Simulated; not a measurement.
# SrF2, r2SCAN: a self-consistent calculation at fixed positions

Program: an electronic-structure code (development build), plane waves with its own PAW datasets. The cell matches entry 9009043 of the Crystallography Open Database, at 0.946 times its volume per atom.

## Input

Lengths are in Å, energies in eV and positions fractional. Keys for the starting density, mixing and convergence are left out.

```yaml
crystal:
  lattice:
    - [0.0, 2.846456, 2.846456]
    - [2.846456, 0.0, 2.846456]
    - [2.846456, 2.846456, 0.0]
  atoms:
    - { symbol: Sr, position: [0.0, 0.0, 0.0] }
    - { symbol: F, position: [0.25, 0.25, 0.25] }
    - { symbol: F, position: [0.75, 0.75, 0.75] }
kpoints:
  mp_grid: { grid: [6, 6, 6], shift: [0.0, 0.0, 0.0] }
magnetization:
  spin_polarized: false
scf:
  occupations: { method: fermi_dirac, width: 0.0207 }
  lower_state_search: "off"
hamiltonian:
  pseudopotentials: { kind: paw }
  xc: r2scan
basis:
  ecutwfc: 500
```

## Result

- Free energy: -5181.5231 eV per cell, -1727.1744 eV per atom (its zero depends on the PAW datasets)
- Energy extrapolated to zero smearing: -5181.5231 eV per cell
- Valence electrons: 24
- k-points at the start of the run: 16
- Spin: not polarised

Electrons near each atom are the smooth valence density's integral over a sphere (radii in Å: Sr 1.40, F 0.96). The spheres may overlap, only waves up to 11 Å⁻¹ are summed, and the values aren't ionic charges.

| Atom | Electrons |
|---|---|
| Sr 1 | 8.09 |
| F 2 | 6.77 |
| F 3 | 6.77 |

Long-wave Fourier components of the smooth valence density, as its integral over the cell times exp(-iG·r), in electrons:

| h k l | d, Å | Re | Im |
|---|---|---|---|
| 0 1 0 | 3.287 | 5.21 | 0.00 |
| 1 0 0 | 3.287 | 5.21 | 0.00 |
| 1 1 1 | 3.287 | 5.21 | 0.00 |
| 0 0 1 | 3.287 | 5.21 | 0.00 |
| 0 1 1 | 2.846 | -6.46 | 0.00 |
| 1 0 1 | 2.846 | -6.46 | 0.00 |
| 1 1 0 | 2.846 | -6.46 | 0.00 |
| 0 1 -1 | 2.013 | 10.5 | 0.00 |
| 1 0 -1 | 2.013 | 10.5 | 0.00 |
| 1 1 2 | 2.013 | 10.5 | 0.00 |
| 1 2 1 | 2.013 | 10.5 | 0.00 |
| 1 -1 0 | 2.013 | 10.5 | 0.00 |
| 2 1 1 | 2.013 | 10.5 | 0.00 |
| 2 2 1 | 1.716 | 1.45 | 0.00 |

This state isn't known to be the ground state.
